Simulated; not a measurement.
# Be2K2F8Pb, PBE: a self-consistent calculation at fixed positions

Program: an electronic-structure code (development build), plane waves with its own PAW datasets. The cell is strained, with displaced atoms. It was generated, and needn't be a real material.

## Input

Lengths are in Å, energies in eV and positions fractional. Keys for the starting density, mixing and convergence are left out.

```yaml
crystal:
  lattice:
    - [5.579316, -0.014783, 0.008583]
    - [-2.80246, 4.847538, -0.00144]
    - [-2.783174, 1.624895, 6.972949]
  atoms:
    - { symbol: Be, position: [0.414142, 0.585987, 0.222537] }
    - { symbol: Be, position: [0.585075, 0.41239, 0.773698] }
    - { symbol: K, position: [0.221379, 0.796354, 0.614968] }
    - { symbol: K, position: [0.792002, 0.211277, 0.382173] }
    - { symbol: F, position: [0.332868, 0.667238, 0.990705] }
    - { symbol: F, position: [0.662168, 0.317145, 0.015233] }
    - { symbol: Pb, position: [0.986744, 0.993561, 0.986322] }
    - { symbol: F, position: [0.276601, 0.716477, 0.286774] }
    - { symbol: F, position: [0.278209, 0.259762, 0.293377] }
    - { symbol: F, position: [0.730961, 0.721032, 0.286303] }
    - { symbol: F, position: [0.717789, 0.26868, 0.705956] }
    - { symbol: F, position: [0.255083, 0.286492, 0.699534] }
    - { symbol: F, position: [0.724397, 0.731596, 0.702086] }
kpoints:
  mp_grid: { grid: [4, 4, 3], shift: [0.0, 0.5, 0.0] }
magnetization:
  spin_polarized: false
scf:
  occupations: { method: fermi_dirac }
  lower_state_search: "off"
hamiltonian:
  pseudopotentials: { kind: paw }
  xc: pbe
basis:
  ecutwfc: 420
```

## Result

- Free energy: -21650.4235 eV per cell, -1665.4172 eV per atom (its zero depends on the PAW datasets)
- Energy extrapolated to zero smearing: -21650.4235 eV per cell
- Valence electrons: 92
- k-points at the start of the run: 24
- Spin: not polarised

Electrons near each atom are the smooth valence density's integral over a sphere (radii in Å: Be 1.31, K 1.40, F 0.96, Pb 1.40). The spheres may overlap, only waves up to 11 Å⁻¹ are summed, and the values aren't ionic charges.

| Atom | Electrons |
|---|---|
| Be 1 | 5.78 |
| Be 2 | 5.07 |
| K 3 | 7.84 |
| K 4 | 7.84 |
| F 5 | 6.73 |
| F 6 | 6.71 |
| Pb 7 | 11.60 |
| F 8 | 6.75 |
| F 9 | 6.76 |
| F 10 | 6.77 |
| F 11 | 6.73 |
| F 12 | 6.75 |
| F 13 | 6.77 |

Long-wave Fourier components of the smooth valence density, as its integral over the cell times exp(-iG·r), in electrons:

| h k l | d, Å | Re | Im |
|---|---|---|---|
| 0 0 1 | 6.976 | 3.41 | 0.30 |
| 1 -1 -1 | 4.718 | 1.50 | -0.28 |
| 0 1 0 | 4.714 | 0.30 | -0.04 |
| 1 0 0 | 4.703 | -0.73 | 0.51 |
| 1 -1 0 | 4.400 | 5.56 | 1.62 |
| 0 1 1 | 4.395 | 6.28 | 1.89 |
| 1 0 -1 | 4.375 | 5.84 | -0.09 |
| 1 0 1 | 3.552 | -1.92 | 1.81 |
| 1 -1 -2 | 3.551 | -2.56 | -1.24 |
| 0 1 -1 | 3.551 | -1.48 | -0.25 |
| 0 0 2 | 3.488 | -10.3 | -0.63 |
| 1 -1 1 | 3.171 | 10.2 | 0.80 |
| 0 1 2 | 3.168 | 11.8 | 1.31 |
| 1 0 -2 | 3.156 | 10.5 | -1.74 |

This state isn't known to be the ground state.
